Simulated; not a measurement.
# Li3GdAg2, PBE: a self-consistent calculation at fixed positions

Program: an electronic-structure code (development build), plane waves with its own PAW datasets. The cell is a known structure type with other elements put in, then strained and with its atoms displaced. It was generated, and needn't be a real material.

## Input

Lengths are in Å, energies in eV and positions fractional. Keys for the starting density, mixing and convergence are left out.

```yaml
crystal:
  lattice:
    - [4.433217, 0.042152, -0.026448]
    - [-2.180104, 3.724848, -0.021309]
    - [-0.041961, -0.063264, 7.014419]
  atoms:
    - { symbol: Li, position: [0.324312, 0.653759, 0.649125] }
    - { symbol: Li, position: [0.678541, 0.335787, 0.34998] }
    - { symbol: Li, position: [0.006346, 0.002677, 0.501445] }
    - { symbol: Gd, position: [0.96638, 0.984411, 0.004938] }
    - { symbol: Ag, position: [0.31757, 0.65438, 0.244613] }
    - { symbol: Ag, position: [0.645735, 0.322504, 0.746381] }
kpoints:
  mp_grid: { grid: [5, 5, 3], shift: [0.0, 0.0, 0.5] }
magnetization:
  spin_polarized: false
scf:
  occupations: { method: fermi_dirac }
  lower_state_search: "off"
hamiltonian:
  pseudopotentials: { kind: paw }
  xc: pbe
basis:
  ecutwfc: 420
```

## Result

- Free energy: -25121.2683 eV per cell, -4186.8781 eV per atom (its zero depends on the PAW datasets)
- Energy extrapolated to zero smearing: -25120.7869 eV per cell
- Valence electrons: 65
- k-points at the start of the run: 38
- Spin: not polarised

Electrons near each atom are the smooth valence density's integral over a sphere (radii in Å: Li 1.40, Gd 1.40, Ag 1.40). The spheres may overlap, only waves up to 11 Å⁻¹ are summed, and the values aren't ionic charges.

| Atom | Electrons |
|---|---|
| Li 1 | 2.83 |
| Li 2 | 2.83 |
| Li 3 | 2.64 |
| Gd 4 | 15.80 |
| Ag 5 | 18.12 |
| Ag 6 | 18.10 |

Long-wave Fourier components of the smooth valence density, as its integral over the cell times exp(-iG·r), in electrons:

| h k l | d, Å | Re | Im |
|---|---|---|---|
| 0 0 1 | 7.013 | 10.3 | -0.47 |
| 1 0 0 | 3.847 | -2.48 | 0.82 |
| 1 -1 0 | 3.783 | -1.74 | 0.84 |
| 0 1 0 | 3.745 | -2.46 | 0.03 |
| 0 0 2 | 3.507 | -15.3 | -2.37 |
| 1 0 -1 | 3.401 | 30.8 | 4.89 |
| 1 0 1 | 3.345 | -9.93 | -1.24 |
| 1 -1 -1 | 3.331 | -10.5 | 1.15 |
| 0 1 -1 | 3.329 | -10.1 | 0.56 |
| 1 -1 1 | 3.328 | 31.5 | 2.74 |
| 0 1 1 | 3.279 | 30.9 | 3.08 |
| 1 0 -2 | 2.617 | 25.8 | 3.13 |
| 0 1 -2 | 2.583 | 19.6 | 1.59 |
| 1 -1 -2 | 2.573 | 18.9 | 1.56 |

This state isn't known to be the ground state.
